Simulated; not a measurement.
# Cs2Br2, a composed functional: a self-consistent calculation at fixed positions

Program: an electronic-structure code (development build), plane waves with its own PAW datasets. The cell is strained, with displaced atoms. It was generated, and needn't be a real material.

## Input

Lengths are in Å, energies in eV and positions fractional. Keys for the starting density, mixing and convergence are left out.

```yaml
crystal:
  lattice:
    - [8.36073, -0.01505, -0.013347]
    - [-0.007525, 4.175432, -0.007917]
    - [-0.006673, -0.007917, 4.200892]
  atoms:
    - { symbol: Cs, position: [0.000606, 0.969803, 0.003719] }
    - { symbol: Cs, position: [0.498372, 0.014117, 8.4e-05] }
    - { symbol: Br, position: [0.246467, 0.477259, 0.526444] }
    - { symbol: Br, position: [0.760425, 0.512747, 0.493222] }
kpoints:
  mp_grid: { grid: [2, 4, 4], shift: [0.5, 0.5, 0.0] }
magnetization:
  spin_polarized: false
scf:
  occupations: { method: fermi_dirac }
  lower_state_search: "off"
hamiltonian:
  pseudopotentials: { kind: paw }
  xc: { exchange: { pbe: 0.23, rpw86: 0.77 }, correlation: pbe }
basis:
  ecutwfc: 420
```

## Result

- Free energy: -17052.6053 eV per cell, -4263.1513 eV per atom (its zero depends on the PAW datasets)
- Energy extrapolated to zero smearing: -17052.6053 eV per cell
- Valence electrons: 32
- k-points at the start of the run: 16
- Spin: not polarised

Electrons near each atom are the smooth valence density's integral over a sphere (radii in Å: Cs 1.40, Br 1.40). The spheres may overlap, only waves up to 11 Å⁻¹ are summed, and the values aren't ionic charges.

| Atom | Electrons |
|---|---|
| Cs 1 | 6.69 |
| Cs 2 | 6.68 |
| Br 3 | 6.10 |
| Br 4 | 6.10 |

Long-wave Fourier components of the smooth valence density, as its integral over the cell times exp(-iG·r), in electrons:

| h k l | d, Å | Re | Im |
|---|---|---|---|
| 1 0 0 | 8.361 | 0.57 | -0.12 |
| 0 0 1 | 4.201 | 0.70 | 0.45 |
| 2 0 0 | 4.180 | 0.67 | 0.46 |
| 0 1 0 | 4.175 | 0.58 | 0.20 |
| 1 0 -1 | 3.759 | -1.20 | -0.01 |
| 1 0 1 | 3.749 | 0.51 | -0.20 |
| 1 -1 0 | 3.741 | 0.51 | -1.28 |
| 1 1 0 | 3.730 | -1.31 | 1.11 |
| 2 0 -1 | 2.968 | 11.4 | 0.21 |
| 0 1 -1 | 2.967 | 11.3 | 0.88 |
| 2 -1 0 | 2.959 | 11.3 | -0.68 |
| 2 0 1 | 2.958 | 11.4 | -0.63 |
| 0 1 1 | 2.956 | 11.4 | 0.05 |
| 2 1 0 | 2.949 | 11.2 | 0.26 |

This state isn't known to be the ground state.
